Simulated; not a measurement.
# C2Ag6Se6, PBE: a self-consistent calculation at fixed positions

Program: an electronic-structure code (development build), plane waves with its own PAW datasets. The cell is a known structure type with other elements put in, then strained and with its atoms displaced. It was generated, and needn't be a real material.

## Input

Lengths are in Å, energies in eV and positions fractional. Keys for the starting density, mixing and convergence are left out.

```yaml
crystal:
  lattice:
    - [5.402641, 2.999769, 2.838571]
    - [-5.430898, 3.106242, 2.774301]
    - [0.078079, -6.167829, 2.875497]
  atoms:
    - { symbol: C, position: [0.002811, 0.000888, 0.004669] }
    - { symbol: C, position: [0.501421, 0.497591, 0.499915] }
    - { symbol: Ag, position: [0.477395, 0.286826, 0.922247] }
    - { symbol: Ag, position: [0.922588, 0.480144, 0.282873] }
    - { symbol: Ag, position: [0.285578, 0.923451, 0.483748] }
    - { symbol: Ag, position: [0.422161, 0.785469, 0.975915] }
    - { symbol: Ag, position: [0.777428, 0.980736, 0.426532] }
    - { symbol: Ag, position: [0.981577, 0.420534, 0.780735] }
    - { symbol: Se, position: [0.580838, 0.243891, 0.262222] }
    - { symbol: Se, position: [0.274325, 0.581896, 0.246383] }
    - { symbol: Se, position: [0.243177, 0.273224, 0.582254] }
    - { symbol: Se, position: [0.770858, 0.753749, 0.075817] }
    - { symbol: Se, position: [0.748409, 0.086765, 0.768525] }
    - { symbol: Se, position: [0.084998, 0.777066, 0.742269] }
kpoints:
  mp_grid: { grid: [3, 3, 3], shift: [0.0, 0.0, 0.5] }
magnetization:
  spin_polarized: false
scf:
  occupations: { method: fermi_dirac }
  lower_state_search: "off"
hamiltonian:
  pseudopotentials: { kind: paw }
  xc: pbe
basis:
  ecutwfc: 420
```

## Result

- Free energy: -78850.3461 eV per cell, -5632.1676 eV per atom (its zero depends on the PAW datasets)
- Energy extrapolated to zero smearing: -78850.2191 eV per cell
- Valence electrons: 218
- k-points at the start of the run: 14
- Spin: not polarised

Electrons near each atom are the smooth valence density's integral over a sphere (radii in Å: C 1.06, Ag 1.40, Se 1.40). The spheres may overlap, only waves up to 11 Å⁻¹ are summed, and the values aren't ionic charges.

| Atom | Electrons |
|---|---|
| C 1 | 3.18 |
| C 2 | 3.17 |
| Ag 3 | 18.13 |
| Ag 4 | 18.15 |
| Ag 5 | 18.15 |
| Ag 6 | 18.13 |
| Ag 7 | 18.17 |
| Ag 8 | 18.18 |
| Se 9 | 15.11 |
| Se 10 | 15.07 |
| Se 11 | 15.07 |
| Se 12 | 15.08 |
| Se 13 | 15.14 |
| Se 14 | 15.06 |

Long-wave Fourier components of the smooth valence density, as its integral over the cell times exp(-iG·r), in electrons:

| h k l | d, Å | Re | Im |
|---|---|---|---|
| 0 0 1 | 6.290 | -0.07 | 1.63 |
| 1 0 0 | 6.265 | -0.80 | -0.60 |
| 0 1 0 | 6.251 | 1.02 | -0.82 |
| 1 -1 0 | 5.416 | -31.7 | 1.65 |
| 0 1 -1 | 5.391 | -30.8 | -0.99 |
| 1 0 -1 | 5.301 | -32.3 | -0.60 |
| 1 -1 1 | 4.149 | 1.12 | -0.31 |
| 1 -1 -1 | 4.060 | 1.60 | -1.17 |
| 1 1 -1 | 4.026 | -0.75 | -0.30 |
| 1 0 1 | 3.895 | -6.25 | 28.9 |
| 0 1 1 | 3.854 | -6.24 | 28.1 |
| 1 1 0 | 3.834 | -5.78 | 27.9 |
| 2 -1 0 | 3.269 | -27.9 | 11.7 |
| 0 1 -2 | 3.265 | 29.6 | 15.4 |

This state isn't known to be the ground state.
